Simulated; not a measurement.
# Tb2As2, r2SCAN +U: a self-consistent calculation at fixed positions

Program: an electronic-structure code (development build), plane waves with its own PAW datasets. The cell is a known structure type with other elements put in, at an estimated volume. It was generated, and needn't be a real material.

## Input

Lengths are in Å, energies in eV and positions fractional. Keys for the starting density, mixing and convergence are left out.

```yaml
crystal:
  lattice:
    - [5.83857294, 2.91928647, 2.91928647]
    - [2.91928647, 5.83857294, 2.91928647]
    - [2.91928647, 2.91928647, 5.83857294]
  atoms:
    - { symbol: Tb, position: [0.0, 0.0, 0.0], spin: 6.0 }
    - { symbol: Tb, position: [0.5, 0.5, 0.5], spin: -6.0 }
    - { symbol: As, position: [0.25, 0.25, 0.25] }
    - { symbol: As, position: [0.75, 0.75, 0.75] }
kpoints:
  mp_grid: { grid: [5, 5, 5], shift: [0.0, 0.0, 0.0] }
magnetization:
  spin_polarized: true
scf:
  occupations: { method: fermi_dirac }
hamiltonian:
  pseudopotentials: { kind: paw }
  xc: r2scan
  hubbard:
    projectors: all-electron-ortho-atomic
    sites: [{ species: Tb, l: f, u_eff: 3.35 }]
basis:
  ecutwfc: 500
```

## Result

- Free energy: -29649.8471 eV per cell, -7412.4618 eV per atom (its zero depends on the PAW datasets)
- Energy extrapolated to zero smearing: -29649.8406 eV per cell
- Valence electrons: 68
- k-points at the start of the run: 19
- Spin: collinear
- Total spin moment of the cell: about 0.0 μB

Electrons near each atom are the smooth valence density's integral over a sphere (radii in Å: Tb 1.40, As 1.40). The spheres may overlap, only waves up to 11 Å⁻¹ are summed, and the values aren't ionic charges. The spin moments are the program's own, from other spheres that don't overlap.

| Atom | Electrons | Spin moment, μB |
|---|---|---|
| Tb 1 | 16.67 | 6.05 |
| Tb 2 | 16.67 | -6.05 |
| As 3 | 14.33 | 0.00 |
| As 4 | 14.33 | 0.00 |

Long-wave Fourier components of the smooth valence density, as its integral over the cell times exp(-iG·r), in electrons:

| h k l | d, Å | Re | Im |
|---|---|---|---|
| 2 2 2 | 3.371 | 3.05 | 0.00 |
| 0 1 1 | 3.371 | 3.05 | 0.00 |
| 1 0 1 | 3.371 | 3.05 | 0.00 |
| 1 1 0 | 3.371 | 3.05 | 0.00 |
| 1 1 2 | 2.919 | 42.3 | 0.00 |
| 1 2 1 | 2.919 | 42.3 | 0.00 |
| 2 1 1 | 2.919 | 42.3 | 0.00 |
| 1 -1 0 | 2.064 | 30.5 | 0.00 |
| 2 3 3 | 2.064 | 30.5 | 0.00 |
| 3 2 3 | 2.064 | 30.5 | 0.00 |
| 0 1 -1 | 2.064 | 30.5 | 0.00 |
| 1 0 -1 | 2.064 | 30.5 | 0.00 |
| 3 3 2 | 2.064 | 30.5 | 0.00 |
| 1 2 3 | 1.760 | 0.32 | 0.00 |

This state isn't known to be the ground state. An open f shell has many self-consistent states, and a run often ends in a higher one.
